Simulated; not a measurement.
# Sb4Yb2Mg4, PBE: a self-consistent calculation at fixed positions

Program: an electronic-structure code (development build), plane waves with its own PAW datasets. The cell is strained, with displaced atoms. It was generated, and needn't be a real material.

## Input

Lengths are in Å, energies in eV and positions fractional. Keys for the starting density, mixing and convergence are left out.

```yaml
crystal:
  lattice:
    - [7.056049, 4.052873, -0.242555]
    - [-2.304677, 3.970878, -0.043312]
    - [-0.161537, -0.174358, 7.603053]
  atoms:
    - { symbol: Sb, position: [0.334703, 0.970282, 0.238099] }
    - { symbol: Sb, position: [0.856739, 0.404104, 0.237066] }
    - { symbol: Sb, position: [0.160334, 0.471546, 0.768761] }
    - { symbol: Sb, position: [0.69269, 0.009247, 0.774576] }
    - { symbol: Yb, position: [0.988079, 0.032173, 0.021129] }
    - { symbol: Yb, position: [0.498428, 0.53844, 0.999025] }
    - { symbol: Mg, position: [0.349889, 0.014908, 0.63653] }
    - { symbol: Mg, position: [0.809987, 0.508432, 0.644467] }
    - { symbol: Mg, position: [0.148636, 0.500814, 0.37339] }
    - { symbol: Mg, position: [0.662521, 0.958831, 0.366224] }
kpoints:
  mp_grid: { grid: [3, 4, 3], shift: [0.0, 0.5, 0.0] }
magnetization:
  spin_polarized: false
scf:
  occupations: { method: fermi_dirac }
  lower_state_search: "off"
hamiltonian:
  pseudopotentials: { kind: paw }
  xc: pbe
basis:
  ecutwfc: 420
```

## Result

- Free energy: -61228.4061 eV per cell, -6122.8406 eV per atom (its zero depends on the PAW datasets)
- Energy extrapolated to zero smearing: -61228.3376 eV per cell
- Valence electrons: 148
- k-points at the start of the run: 18
- Spin: not polarised

Electrons near each atom are the smooth valence density's integral over a sphere (radii in Å: Sb 1.40, Yb 1.40, Mg 1.40). The spheres may overlap, only waves up to 11 Å⁻¹ are summed, and the values aren't ionic charges.

| Atom | Electrons |
|---|---|
| Sb 1 | 13.25 |
| Sb 2 | 13.37 |
| Sb 3 | 13.21 |
| Sb 4 | 13.32 |
| Yb 5 | 22.14 |
| Yb 6 | 21.99 |
| Mg 7 | 8.83 |
| Mg 8 | 8.94 |
| Mg 9 | 8.94 |
| Mg 10 | 8.86 |

Long-wave Fourier components of the smooth valence density, as its integral over the cell times exp(-iG·r), in electrons:

| h k l | d, Å | Re | Im |
|---|---|---|---|
| 1 0 0 | 8.126 | 2.71 | 3.15 |
| 0 0 1 | 7.592 | 25.8 | -2.19 |
| 1 0 -1 | 5.721 | 3.19 | 5.17 |
| 1 0 1 | 5.389 | -1.52 | -2.15 |
| 0 1 0 | 4.591 | 1.92 | -4.71 |
| 2 0 0 | 4.063 | 2.69 | 4.76 |
| 1 -1 0 | 4.006 | -3.31 | 18.3 |
| 1 1 0 | 3.988 | 3.16 | -10.8 |
| 0 1 -1 | 3.962 | 1.01 | 3.42 |
| 0 1 1 | 3.896 | 0.26 | -5.49 |
| 0 0 2 | 3.796 | -9.16 | -1.98 |
| 2 0 -1 | 3.675 | 27.0 | 13.2 |
| 1 1 -1 | 3.599 | 65.0 | 1.58 |
| 1 -1 -1 | 3.562 | 48.9 | 4.30 |

This state isn't known to be the ground state.
